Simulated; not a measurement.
# TeO2Dy2F, r2SCAN: a self-consistent calculation at fixed positions

Program: an electronic-structure code (development build), plane waves with its own PAW datasets. The cell is a crystal's, with a point defect. It was generated, and needn't be a real material.

## Input

Lengths are in Å, energies in eV and positions fractional. Keys for the starting density, mixing and convergence are left out.

```yaml
crystal:
  lattice:
    - [0.004487, 3.951562, 0.108358]
    - [3.984801, 0.004487, 0.015423]
    - [1.970267, 1.806749, -6.126031]
  atoms:
    - { symbol: Te, position: [0.011015, 0.98715, 0.006071] }
    - { symbol: O, position: [0.240955, 0.755043, 0.503381] }
    - { symbol: O, position: [0.750424, 0.251037, 0.499337] }
    - { symbol: Dy, position: [0.341449, 0.355775, 0.314539] }
    - { symbol: Dy, position: [0.667165, 0.663485, 0.672178] }
    - { symbol: F, position: [0.482795, 0.880225, 0.00909] }
kpoints:
  mp_grid: { grid: [5, 5, 3], shift: [0.5, 0.5, 0.5] }
magnetization:
  spin_polarized: false
scf:
  occupations: { method: fermi_dirac }
  lower_state_search: standard
hamiltonian:
  pseudopotentials: { kind: paw }
  xc: r2scan
basis:
  ecutwfc: 500
```

## Result

- Free energy: -30175.7072 eV per cell, -5029.2845 eV per atom (its zero depends on the PAW datasets)
- Energy extrapolated to zero smearing: -30175.4193 eV per cell
- Valence electrons: 75
- k-points at the start of the run: 38
- Spin: not polarised

Electrons near each atom are the smooth valence density's integral over a sphere (radii in Å: Te 1.40, O 0.95, Dy 1.40, F 0.96). The spheres may overlap, only waves up to 11 Å⁻¹ are summed, and the values aren't ionic charges.

| Atom | Electrons |
|---|---|
| Te 1 | 14.49 |
| O 2 | 5.76 |
| O 3 | 5.76 |
| Dy 4 | 17.93 |
| Dy 5 | 17.97 |
| F 6 | 6.89 |

Long-wave Fourier components of the smooth valence density, as its integral over the cell times exp(-iG·r), in electrons:

| h k l | d, Å | Re | Im |
|---|---|---|---|
| 0 0 1 | 6.181 | -6.23 | -1.43 |
| 1 0 0 | 3.821 | -9.29 | -0.99 |
| 0 1 0 | 3.801 | -0.96 | 5.94 |
| 0 1 1 | 3.784 | 0.95 | 4.56 |
| 1 0 1 | 3.701 | -10.5 | -1.70 |
| 0 0 2 | 3.090 | 8.11 | -2.88 |
| 1 0 -1 | 2.932 | 28.4 | -2.86 |
| 0 1 -1 | 2.876 | 36.6 | 2.40 |
| 0 1 2 | 2.853 | 37.7 | 3.73 |
| 1 1 1 | 2.807 | 20.5 | -5.05 |
| 1 -1 0 | 2.801 | 19.9 | 2.22 |
| 1 0 2 | 2.775 | 27.2 | 0.11 |
| 1 1 0 | 2.600 | 4.04 | -2.78 |
| 1 -1 -1 | 2.584 | 1.34 | 2.41 |

This state isn't known to be the ground state.
